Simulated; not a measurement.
# KRh2Na2, r2SCAN with spin-orbit coupling: a self-consistent calculation at fixed positions

Program: an electronic-structure code (development build), plane waves with its own PAW datasets. The cell is a known structure type with other elements put in, then strained and with its atoms displaced. It was generated, and needn't be a real material.

## Input

Lengths are in Å, energies in eV and positions fractional. Keys for the starting density, mixing and convergence are left out.

```yaml
crystal:
  lattice:
    - [-0.004895, 4.06655, -0.043662]
    - [4.074053, -0.004895, 0.015743]
    - [2.008261, 2.103818, -6.769487]
  atoms:
    - { symbol: K, position: [0.983953, 0.029018, 0.986241] }
    - { symbol: Rh, position: [0.798311, 0.266984, 0.500117], spin: 1, spin_axis: [0.27257, 0.28554, -0.91879] }
    - { symbol: Rh, position: [0.268055, 0.781248, 0.477603], spin: -1, spin_axis: [0.27257, 0.28554, -0.91879] }
    - { symbol: Na, position: [0.387348, 0.363375, 0.253273] }
    - { symbol: Na, position: [0.636571, 0.630386, 0.723458] }
kpoints:
  mp_grid: { grid: [5, 5, 3], shift: [0.0, 0.5, 0.5] }
magnetization:
  noncollinear: true
  spin_orbit: true
scf:
  occupations: { method: fermi_dirac }
hamiltonian:
  pseudopotentials: { kind: paw_fr }
  xc: r2scan
basis:
  ecutwfc: 500
```

## Result

- Free energy: -17332.0891 eV per cell, -3466.4178 eV per atom (its zero depends on the PAW datasets)
- Energy extrapolated to zero smearing: -17332.0144 eV per cell
- Valence electrons: 61
- k-points at the start of the run: 75
- Spin: spinor wavefunctions
- Total spin moment of the cell: about (-0.4, -0.4, 1.4) μB

Electrons near each atom are the smooth valence density's integral over a sphere (radii in Å: K 1.40, Rh 1.40, Na 1.40). The spheres may overlap, only waves up to 11 Å⁻¹ are summed, and the values aren't ionic charges. The spin moments are the program's own, under a smooth weight round each atom that overlaps its neighbours', so an atom can show some of a neighbour's spin and they needn't add up to the total.

| Atom | Electrons | Spin moment (x, y, z), μB |
|---|---|---|
| K 1 | 7.86 | 0.00, 0.00, 0.00 |
| Rh 2 | 16.10 | -0.18, -0.19, 0.62 |
| Rh 3 | 16.10 | -0.18, -0.19, 0.62 |
| Na 4 | 8.69 | 0.00, 0.00, 0.01 |
| Na 5 | 8.68 | 0.00, 0.00, 0.01 |

Long-wave Fourier components of the smooth valence density, as its integral over the cell times exp(-iG·r), in electrons:

| h k l | d, Å | Re | Im |
|---|---|---|---|
| 0 0 1 | 6.754 | -24.8 | -1.62 |
| 1 0 1 | 3.917 | -7.48 | 1.74 |
| 0 1 0 | 3.909 | -2.53 | -1.47 |
| 0 1 1 | 3.892 | -3.04 | -1.54 |
| 1 0 0 | 3.870 | -1.82 | 0.87 |
| 0 0 2 | 3.377 | 14.6 | 2.16 |
| 1 0 2 | 3.050 | 21.0 | 1.81 |
| 0 1 -1 | 3.033 | 13.1 | -1.36 |
| 0 1 2 | 3.009 | 13.4 | 1.73 |
| 1 0 -1 | 2.986 | 14.5 | -1.28 |
| 1 -1 0 | 2.881 | -2.91 | 1.30 |
| 1 1 1 | 2.875 | -1.86 | 6.13 |
| 1 -1 1 | 2.670 | 21.2 | 1.92 |
| 1 1 2 | 2.654 | 21.1 | -3.86 |

This state isn't known to be the ground state.
